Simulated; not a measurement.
# Co4Pd4Ge4, r2SCAN: a self-consistent calculation at fixed positions

Program: an electronic-structure code (development build), plane waves with its own PAW datasets. The cell is a known structure type with other elements put in, then strained and with its atoms displaced. It was generated, and needn't be a real material.

## Input

Lengths are in Å, energies in eV and positions fractional. Keys for the starting density, mixing and convergence are left out.

```yaml
crystal:
  lattice:
    - [5.863325, -0.006214, -0.00543]
    - [-0.003933, 3.726952, 0.003402]
    - [-0.006449, 0.006384, 6.984015]
  atoms:
    - { symbol: Co, position: [0.86243, 0.252818, 0.03979] }
    - { symbol: Co, position: [0.631723, 0.757726, 0.560807] }
    - { symbol: Co, position: [0.347457, 0.249926, 0.460323] }
    - { symbol: Co, position: [0.128764, 0.759543, 0.947604] }
    - { symbol: Pd, position: [0.978171, 0.213111, 0.688036] }
    - { symbol: Pd, position: [0.549403, 0.731596, 0.165963] }
    - { symbol: Pd, position: [0.482273, 0.22118, 0.830038] }
    - { symbol: Pd, position: [0.040081, 0.714353, 0.321857] }
    - { symbol: Ge, position: [0.249365, 0.241576, 0.121334] }
    - { symbol: Ge, position: [0.257983, 0.740517, 0.614473] }
    - { symbol: Ge, position: [0.74177, 0.195248, 0.367047] }
    - { symbol: Ge, position: [0.751233, 0.755436, 0.874039] }
kpoints:
  mp_grid: { grid: [3, 5, 3], shift: [0.5, 0.5, 0.5] }
magnetization:
  spin_polarized: false
scf:
  occupations: { method: fermi_dirac, width: 0.0963 }
  lower_state_search: "off"
hamiltonian:
  pseudopotentials: { kind: paw }
  xc: r2scan
basis:
  ecutwfc: 500
```

## Result

- Free energy: -65681.7498 eV per cell, -5473.4791 eV per atom (its zero depends on the PAW datasets)
- Energy extrapolated to zero smearing: -65681.6108 eV per cell
- Valence electrons: 196
- k-points at the start of the run: 23
- Spin: not polarised

Electrons near each atom are the smooth valence density's integral over a sphere (radii in Å: Co 1.39, Pd 1.40, Ge 1.40). The spheres may overlap, only waves up to 11 Å⁻¹ are summed, and the values aren't ionic charges.

| Atom | Electrons |
|---|---|
| Co 1 | 17.24 |
| Co 2 | 17.20 |
| Co 3 | 17.21 |
| Co 4 | 17.17 |
| Pd 5 | 17.54 |
| Pd 6 | 17.54 |
| Pd 7 | 17.57 |
| Pd 8 | 17.50 |
| Ge 9 | 13.52 |
| Ge 10 | 13.79 |
| Ge 11 | 13.46 |
| Ge 12 | 13.86 |

Long-wave Fourier components of the smooth valence density, as its integral over the cell times exp(-iG·r), in electrons:

| h k l | d, Å | Re | Im |
|---|---|---|---|
| 0 0 1 | 6.984 | 3.13 | 3.07 |
| 1 0 0 | 5.863 | 0.46 | 0.60 |
| 1 0 -1 | 4.495 | 12.3 | 6.10 |
| 1 0 1 | 4.487 | 10.9 | 4.76 |
| 0 1 0 | 3.727 | 6.23 | 0.76 |
| 0 0 2 | 3.492 | 14.6 | -0.33 |
| 0 1 1 | 3.291 | -0.97 | 4.33 |
| 0 1 -1 | 3.286 | -0.65 | -7.43 |
| 1 -1 0 | 3.148 | 1.11 | 4.52 |
| 1 1 0 | 3.142 | -2.86 | 3.24 |
| 1 0 -2 | 3.003 | 7.28 | -8.92 |
| 1 0 2 | 2.998 | -11.3 | 0.15 |
| 2 0 0 | 2.932 | -4.33 | -7.40 |
| 1 -1 -1 | 2.873 | -4.69 | -7.21 |

This state isn't known to be the ground state.
